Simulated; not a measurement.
# PbTiO3, a composed functional: a self-consistent calculation at fixed positions

Program: an electronic-structure code (development build), plane waves with its own PAW datasets. The cell matches entry 2107529 of the Crystallography Open Database, at 1.039 times its volume per atom.

## Input

Lengths are in Å, energies in eV and positions fractional. Keys for the starting density, mixing and convergence are left out.

```yaml
crystal:
  lattice:
    - [4.01481083, 0.0, 0.0]
    - [0.0, 4.01481083, 0.0]
    - [0.0, 0.0, 4.01481083]
  atoms:
    - { symbol: Pb, position: [0.0, 0.0, 0.0] }
    - { symbol: Ti, position: [0.5, 0.5, 0.5], spin: 1.0 }
    - { symbol: O, position: [0.0, 0.5, 0.5] }
    - { symbol: O, position: [0.5, 0.0, 0.5] }
    - { symbol: O, position: [0.5, 0.5, 0.0] }
kpoints:
  mp_grid: { grid: [3, 3, 3], shift: [0, 0, 0] }
magnetization:
  spin_polarized: true
scf:
  occupations: { method: fermi_dirac }
hamiltonian:
  pseudopotentials: { kind: paw }
  xc: { exchange: pbesol, correlation: pbesol, exx: { coeff: 0.144 } }
basis:
  ecutwfc: 420
```

## Result

The hybrid ran on the mesh above. Its free energy and density were then corrected to a 5×5×5 mesh, by adding the change that a PBEsol run showed between the two meshes.

- Free energy: -15946.9577 eV per cell, -3189.3915 eV per atom (its zero depends on the PAW datasets)
- Valence electrons: 44
- k-points at the start of the run: 4
- Spin: collinear, with every site's spin moment under 0.01 μB

Electrons near each atom are the smooth valence density's integral over a sphere (radii in Å: Pb 1.40, Ti 1.40, O 0.95). The spheres may overlap, only waves up to 11 Å⁻¹ are summed, and the values aren't ionic charges.

| Atom | Electrons |
|---|---|
| Pb 1 | 11.73 |
| Ti 2 | 11.55 |
| O 3 | 5.66 |
| O 4 | 5.66 |
| O 5 | 5.66 |

Long-wave Fourier components of the smooth valence density, as its integral over the cell times exp(-iG·r), in electrons:

| h k l | d, Å | Re | Im |
|---|---|---|---|
| 0 0 1 | 4.015 | -4.32 | 0.00 |
| 0 1 0 | 4.015 | -4.32 | 0.00 |
| 1 0 0 | 4.015 | -4.32 | 0.00 |
| 0 1 1 | 2.839 | 9.45 | 0.00 |
| 0 1 -1 | 2.839 | 9.45 | 0.00 |
| 1 0 1 | 2.839 | 9.45 | 0.00 |
| 1 0 -1 | 2.839 | 9.45 | 0.00 |
| 1 1 0 | 2.839 | 9.45 | 0.00 |
| 1 -1 0 | 2.839 | 9.45 | 0.00 |
| 1 1 1 | 2.318 | 10.7 | 0.00 |
| 1 1 -1 | 2.318 | 10.7 | 0.00 |
| 1 -1 1 | 2.318 | 10.7 | 0.00 |
| 1 -1 -1 | 2.318 | 10.7 | 0.00 |
| 0 0 2 | 2.007 | 18.2 | 0.00 |

This state isn't known to be the ground state.
